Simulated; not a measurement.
# S4Yb2Na2, PBE +U: a self-consistent calculation at fixed positions

Program: an electronic-structure code (development build), plane waves with its own PAW datasets. The cell matches entry 1537918 of the Crystallography Open Database, at 1.034 times its volume per atom.

## Input

Lengths are in Å, energies in eV and positions fractional. Keys for the starting density, mixing and convergence are left out.

```yaml
crystal:
  lattice:
    - [1.97683182, 1.14132461, 6.74111786]
    - [-3.95366365, 2.28264923, 13.48223573]
    - [0.0, -2.28264923, 6.74111786]
  atoms:
    - { symbol: S, position: [0.26, 0.13, 0.26] }
    - { symbol: S, position: [0.26, 0.63, 0.26] }
    - { symbol: S, position: [0.74, 0.37, 0.74] }
    - { symbol: S, position: [0.74, 0.87, 0.74] }
    - { symbol: Yb, position: [0.0, 0.0, 0.0], spin: 1.0 }
    - { symbol: Yb, position: [0.0, 0.5, 0.0], spin: -1.0 }
    - { symbol: Na, position: [0.5, 0.25, 0.5] }
    - { symbol: Na, position: [0.5, 0.75, 0.5] }
kpoints:
  mp_grid: { grid: [5, 3, 5], shift: [0.5, 0.5, 0.5] }
magnetization:
  spin_polarized: true
scf:
  occupations: { method: fermi_dirac }
hamiltonian:
  pseudopotentials: { kind: paw }
  xc: pbe
  hubbard:
    projectors: all-electron-ortho-atomic
    sites: [{ species: Yb, l: f, u_eff: 4.75 }]
basis:
  ecutwfc: 420
```

## Result

- Free energy: -34182.4540 eV per cell, -4272.8068 eV per atom (its zero depends on the PAW datasets)
- Energy extrapolated to zero smearing: -34182.4053 eV per cell
- Valence electrons: 90
- k-points at the start of the run: 24
- Spin: collinear
- Total spin moment of the cell: about 0.0 μB

Electrons near each atom are the smooth valence density's integral over a sphere (radii in Å: S 1.32, Yb 1.40, Na 1.40). The spheres may overlap, only waves up to 11 Å⁻¹ are summed, and the values aren't ionic charges. The spin moments are the program's own, from other spheres that don't overlap.

| Atom | Electrons | Spin moment, μB |
|---|---|---|
| S 1 | 5.38 | 0.01 |
| S 2 | 5.38 | -0.01 |
| S 3 | 5.38 | -0.01 |
| S 4 | 5.38 | 0.01 |
| Yb 5 | 21.93 | 0.77 |
| Yb 6 | 21.93 | -0.77 |
| Na 7 | 8.23 | 0.00 |
| Na 8 | 8.23 | 0.00 |

Long-wave Fourier components of the smooth valence density, as the integral over the cell of the density times exp(-iG·r), in electrons:

| h k l | d, Å | Re | Im |
|---|---|---|---|
| 1 2 1 | 6.741 | 30.9 | 0.00 |
| 0 0 1 | 3.376 | 20.0 | 0.00 |
| 1 0 0 | 3.376 | 20.0 | 0.00 |
| 0 2 0 | 3.376 | 20.0 | 0.00 |
| 2 4 2 | 3.371 | 36.7 | 0.00 |
| 1 2 0 | 3.243 | 35.6 | 0.00 |
| 0 2 1 | 3.243 | 35.6 | 0.00 |
| 1 0 1 | 3.243 | 35.7 | 0.00 |
| 2 2 1 | 2.835 | 53.8 | 0.00 |
| 1 2 2 | 2.835 | 53.8 | 0.00 |
| 1 4 1 | 2.835 | 53.8 | 0.00 |
| 2 4 1 | 2.613 | 14.7 | 0.00 |
| 1 4 2 | 2.613 | 14.7 | 0.00 |
| 2 2 2 | 2.613 | 14.7 | 0.00 |

This state isn't known to be the ground state.
